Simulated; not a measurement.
# Ag2S5SeTa2, LDA: a self-consistent calculation at fixed positions

Program: an electronic-structure code (development build), plane waves with its own PAW datasets. The cell is a crystal's, with a point defect. It was generated, and needn't be a real material.

## Input

Lengths are in Å, energies in eV and positions fractional. Keys for the starting density, mixing and convergence are left out.

```yaml
crystal:
  lattice:
    - [3.379832, -0.021227, -0.053631]
    - [1.734127, -7.380584, -0.1522]
    - [0.123111, -0.138194, -7.538943]
  atoms:
    - { symbol: Ag, position: [0.993529, 0.005986, 0.753103] }
    - { symbol: Ag, position: [0.994481, 0.996462, 0.25723] }
    - { symbol: S, position: [0.890582, 0.215181, 0.007463] }
    - { symbol: S, position: [0.1119, 0.779951, 0.51751] }
    - { symbol: Se, position: [0.679718, 0.649684, 0.835273] }
    - { symbol: S, position: [0.330969, 0.351995, 0.336184] }
    - { symbol: Ta, position: [0.260711, 0.474916, 0.010367] }
    - { symbol: Ta, position: [0.741761, 0.52012, 0.511009] }
    - { symbol: S, position: [0.653601, 0.667289, 0.189666] }
    - { symbol: S, position: [0.334346, 0.338298, 0.679277] }
kpoints:
  mp_grid: { grid: [6, 3, 3], shift: [0.0, 0.0, 0.5] }
magnetization:
  spin_polarized: false
scf:
  occupations: { method: fermi_dirac }
  lower_state_search: "off"
hamiltonian:
  pseudopotentials: { kind: paw }
  xc: lda
basis:
  ecutwfc: 420
```

## Result

- Free energy: -44018.6365 eV per cell, -4401.8636 eV per atom (its zero depends on the PAW datasets)
- Energy extrapolated to zero smearing: -44018.6210 eV per cell
- Valence electrons: 110
- k-points at the start of the run: 28
- Spin: not polarised

Electrons near each atom are the smooth valence density's integral over a sphere (radii in Å: Ag 1.40, S 1.32, Se 1.40, Ta 1.40). The spheres may overlap, only waves up to 11 Å⁻¹ are summed, and the values aren't ionic charges.

| Atom | Electrons |
|---|---|
| Ag 1 | 17.99 |
| Ag 2 | 18.00 |
| S 3 | 5.42 |
| S 4 | 5.43 |
| Se 5 | 15.34 |
| S 6 | 5.44 |
| Ta 7 | 11.33 |
| Ta 8 | 11.36 |
| S 9 | 5.36 |
| S 10 | 5.45 |

Long-wave Fourier components of the smooth valence density, as its integral over the cell times exp(-iG·r), in electrons:

| h k l | d, Å | Re | Im |
|---|---|---|---|
| 0 0 1 | 7.533 | 4.16 | 8.53 |
| 0 1 0 | 7.366 | -2.42 | 7.31 |
| 0 1 1 | 5.361 | -8.32 | -5.86 |
| 0 1 -1 | 5.177 | 2.67 | 3.72 |
| 0 0 2 | 3.766 | -18.1 | 7.38 |
| 0 2 0 | 3.683 | 29.6 | -8.35 |
| 0 1 2 | 3.402 | -40.2 | -5.54 |
| 0 2 1 | 3.355 | 7.03 | -9.94 |
| 0 1 -2 | 3.307 | -27.8 | -1.83 |
| 1 1 0 | 3.301 | 20.9 | -6.59 |
| 1 0 0 | 3.285 | 20.9 | 8.63 |
| 0 2 -1 | 3.264 | -10.5 | -5.29 |
| 1 1 1 | 3.068 | 4.95 | -1.70 |
| 1 0 1 | 3.037 | -9.22 | -4.35 |

This state isn't known to be the ground state.
